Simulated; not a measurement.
# Au2Br6KCs, PBE: a self-consistent calculation at fixed positions

Program: an electronic-structure code (development build), plane waves with its own PAW datasets. The cell is a crystal's, with a point defect. It was generated, and needn't be a real material.

## Input

Lengths are in Å, energies in eV and positions fractional. Keys for the starting density, mixing and convergence are left out.

```yaml
crystal:
  lattice:
    - [0.01459, 7.602599, 0.027056]
    - [7.598376, 0.01459, -0.070146]
    - [3.857597, 3.78888, -5.603296]
  atoms:
    - { symbol: Au, position: [0.040811, 0.017868, 0.961529] }
    - { symbol: Au, position: [0.539943, 0.472244, 0.970859] }
    - { symbol: Br, position: [0.234071, 0.233458, 0.957738] }
    - { symbol: Br, position: [0.197386, 0.757946, 0.994395] }
    - { symbol: Br, position: [0.74846, 0.734078, 0.004831] }
    - { symbol: Br, position: [0.814708, 0.209205, 0.995207] }
    - { symbol: Br, position: [0.632475, 0.708201, 0.640916] }
    - { symbol: Br, position: [0.27788, 0.309428, 0.432327] }
    - { symbol: K, position: [0.78472, 0.235467, 0.488441] }
    - { symbol: Cs, position: [0.228263, 0.730014, 0.499269] }
kpoints:
  mp_grid: { grid: [3, 3, 3], shift: [0.5, 0.0, 0.0] }
magnetization:
  spin_polarized: false
scf:
  occupations: { method: fermi_dirac }
  lower_state_search: "off"
hamiltonian:
  pseudopotentials: { kind: paw }
  xc: pbe
basis:
  ecutwfc: 420
```

## Result

- Free energy: -50209.8830 eV per cell, -5020.9883 eV per atom (its zero depends on the PAW datasets)
- Energy extrapolated to zero smearing: -50209.8762 eV per cell
- Valence electrons: 98
- k-points at the start of the run: 14
- Spin: not polarised

Electrons near each atom are the smooth valence density's integral over a sphere (radii in Å: Au 1.40, Br 1.40, K 1.40, Cs 1.40). The spheres may overlap, only waves up to 11 Å⁻¹ are summed, and the values aren't ionic charges.

| Atom | Electrons |
|---|---|
| Au 1 | 18.35 |
| Au 2 | 18.29 |
| Br 3 | 6.39 |
| Br 4 | 6.28 |
| Br 5 | 6.04 |
| Br 6 | 6.32 |
| Br 7 | 6.96 |
| Br 8 | 6.10 |
| K 9 | 7.77 |
| Cs 10 | 6.68 |

Long-wave Fourier components of the smooth valence density, as its integral over the cell times exp(-iG·r), in electrons:

| h k l | d, Å | Re | Im |
|---|---|---|---|
| 0 1 1 | 6.335 | 0.26 | -1.18 |
| 1 0 0 | 6.304 | 2.25 | -1.00 |
| 1 0 1 | 6.263 | 2.02 | 0.44 |
| 0 1 0 | 6.228 | -1.92 | -5.08 |
| 0 0 1 | 5.581 | 31.5 | 9.87 |
| 1 1 1 | 5.385 | 29.8 | -3.39 |
| 1 -1 0 | 5.363 | 29.2 | -2.53 |
| 1 -1 -1 | 3.902 | 30.5 | -18.7 |
| 1 1 2 | 3.891 | 31.4 | 6.62 |
| 1 1 0 | 3.860 | 31.2 | -7.77 |
| 1 -1 1 | 3.833 | 31.3 | -2.80 |
| 2 0 1 | 3.801 | 30.0 | -7.88 |
| 0 2 1 | 3.799 | 28.2 | 2.87 |
| 0 1 2 | 3.366 | 9.68 | -5.88 |

This state isn't known to be the ground state.
